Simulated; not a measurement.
# VF2, revPBE0: a self-consistent calculation at fixed positions

Program: an electronic-structure code (development build), plane waves with its own PAW datasets. The cell is a known structure type with other elements put in, at an estimated volume. It was generated, and needn't be a real material.

## Input

Lengths are in Å, energies in eV and positions fractional. Keys for the starting density, mixing and convergence are left out.

```yaml
crystal:
  lattice:
    - [0.0, 2.61277168, 2.61277168]
    - [2.61277168, 0.0, 2.61277168]
    - [2.61277168, 2.61277168, 0.0]
  atoms:
    - { symbol: V, position: [0.0, 0.0, 0.0], spin: 2.0 }
    - { symbol: F, position: [0.25, 0.25, 0.25] }
    - { symbol: F, position: [0.75, 0.75, 0.75] }
kpoints:
  mp_grid: { grid: [4, 4, 4], shift: [0, 0, 0] }
magnetization:
  spin_polarized: true
scf:
  occupations: { method: methfessel_paxton, width: 0.2357 }
hamiltonian:
  pseudopotentials: { kind: paw }
  xc: revpbe0
basis:
  ecutwfc: 420
```

## Result

The hybrid ran on the mesh above. Its free energy and density were then corrected to a 6×6×6 mesh, by adding the change that a revPBE run showed between the two meshes.

- Free energy: -4535.2695 eV per cell, -1511.7565 eV per atom (its zero depends on the PAW datasets)
- Valence electrons: 27
- Spin: collinear
- Total spin moment of the cell: about 3.0 μB

Electrons near each atom are the smooth valence density's integral over a sphere (radii in Å: V 1.40, F 0.96). The spheres may overlap, only waves up to 11 Å⁻¹ are summed, and the values aren't ionic charges. The spin moments are the program's own, from other spheres that don't overlap.

| Atom | Electrons | Spin moment, μB |
|---|---|---|
| V 1 | 11.74 | 2.47 |
| F 2 | 6.78 | 0.03 |
| F 3 | 6.78 | 0.03 |

Long-wave Fourier components of the smooth valence density, as its integral over the cell times exp(-iG·r), in electrons:

| h k l | d, Å | Re | Im |
|---|---|---|---|
| 0 0 1 | 3.017 | 8.40 | 0.00 |
| 0 1 0 | 3.017 | 8.40 | 0.00 |
| 1 0 0 | 3.017 | 8.40 | 0.00 |
| 1 1 1 | 3.017 | 8.38 | 0.00 |
| 0 1 1 | 2.613 | -2.61 | 0.00 |
| 1 0 1 | 2.613 | -2.61 | 0.00 |
| 1 1 0 | 2.613 | -2.61 | 0.00 |
| 0 1 -1 | 1.847 | 12.7 | 0.00 |
| 1 0 -1 | 1.847 | 12.7 | 0.00 |
| 1 1 2 | 1.847 | 12.6 | 0.00 |
| 1 2 1 | 1.847 | 12.6 | 0.00 |
| 1 -1 0 | 1.847 | 12.7 | 0.00 |
| 2 1 1 | 1.847 | 12.6 | 0.00 |
| 0 1 2 | 1.576 | 4.19 | 0.00 |

This state isn't known to be the ground state. A hybrid can settle in a wrong state on a partly filled d or f shell, so these values are doubtful.
